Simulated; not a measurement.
# SrGe2Cd2, r2SCAN: a self-consistent calculation at fixed positions

Program: an electronic-structure code (development build), plane waves with its own PAW datasets. The cell is a slab in vacuum. It was generated, and needn't be a real material.

## Input

Lengths are in Å, energies in eV and positions fractional. Keys for the starting density, mixing and convergence are left out.

```yaml
crystal:
  lattice:
    - [4.377795, 0.0, 0.0]
    - [0.030817, -4.443275, 0.0]
    - [0.0, 0.0, 17.69686]
  atoms:
    - { symbol: Sr, position: [0.192952, 0.15981, 0.122778] }
    - { symbol: Ge, position: [0.691069, 0.701019, 0.187916] }
    - { symbol: Ge, position: [0.701697, 0.676611, 0.043721] }
    - { symbol: Cd, position: [0.692162, 0.181768, 0.311353] }
    - { symbol: Cd, position: [0.232012, 0.675723, 0.268155] }
kpoints:
  mp_grid: { grid: [4, 4, 1], shift: [0.5, 0.5, 0.0] }
magnetization:
  spin_polarized: false
scf:
  occupations: { method: fermi_dirac }
  lower_state_search: "off"
hamiltonian:
  pseudopotentials: { kind: paw }
  xc: r2scan
basis:
  ecutwfc: 500
```

## Result

- Free energy: -28696.4636 eV per cell, -5739.2927 eV per atom (its zero depends on the PAW datasets)
- Energy extrapolated to zero smearing: -28696.4297 eV per cell
- Valence electrons: 78
- k-points at the start of the run: 8
- Spin: not polarised

Electrons near each atom are the smooth valence density's integral over a sphere (radii in Å: Sr 1.40, Ge 1.40, Cd 1.40). The spheres may overlap, only waves up to 11 Å⁻¹ are summed, and the values aren't ionic charges.

| Atom | Electrons |
|---|---|
| Sr 1 | 8.01 |
| Ge 2 | 13.05 |
| Ge 3 | 12.64 |
| Cd 4 | 18.59 |
| Cd 5 | 18.79 |

Long-wave Fourier components of the smooth valence density, as its integral over the cell times exp(-iG·r), in electrons:

| h k l | d, Å | Re | Im |
|---|---|---|---|
| 0 0 1 | 17.697 | 15.8 | -61.2 |
| 0 0 2 | 8.848 | -29.9 | -7.66 |
| 0 0 3 | 5.899 | 13.9 | 13.9 |
| 0 1 0 | 4.443 | -5.70 | 15.6 |
| 0 0 4 | 4.424 | 13.9 | -22.6 |
| 1 0 0 | 4.378 | -9.31 | 14.7 |
| 0 1 1 | 4.309 | 4.37 | 17.2 |
| 0 1 -1 | 4.309 | -15.3 | 10.9 |
| 1 0 1 | 4.250 | 5.39 | 13.2 |
| 1 0 -1 | 4.250 | -8.02 | -0.23 |
| 0 1 2 | 3.971 | 14.8 | 2.06 |
| 0 1 -2 | 3.971 | -13.9 | -7.25 |
| 1 0 2 | 3.924 | 2.97 | 5.11 |
| 1 0 -2 | 3.924 | 1.76 | 7.11 |

This state isn't known to be the ground state.
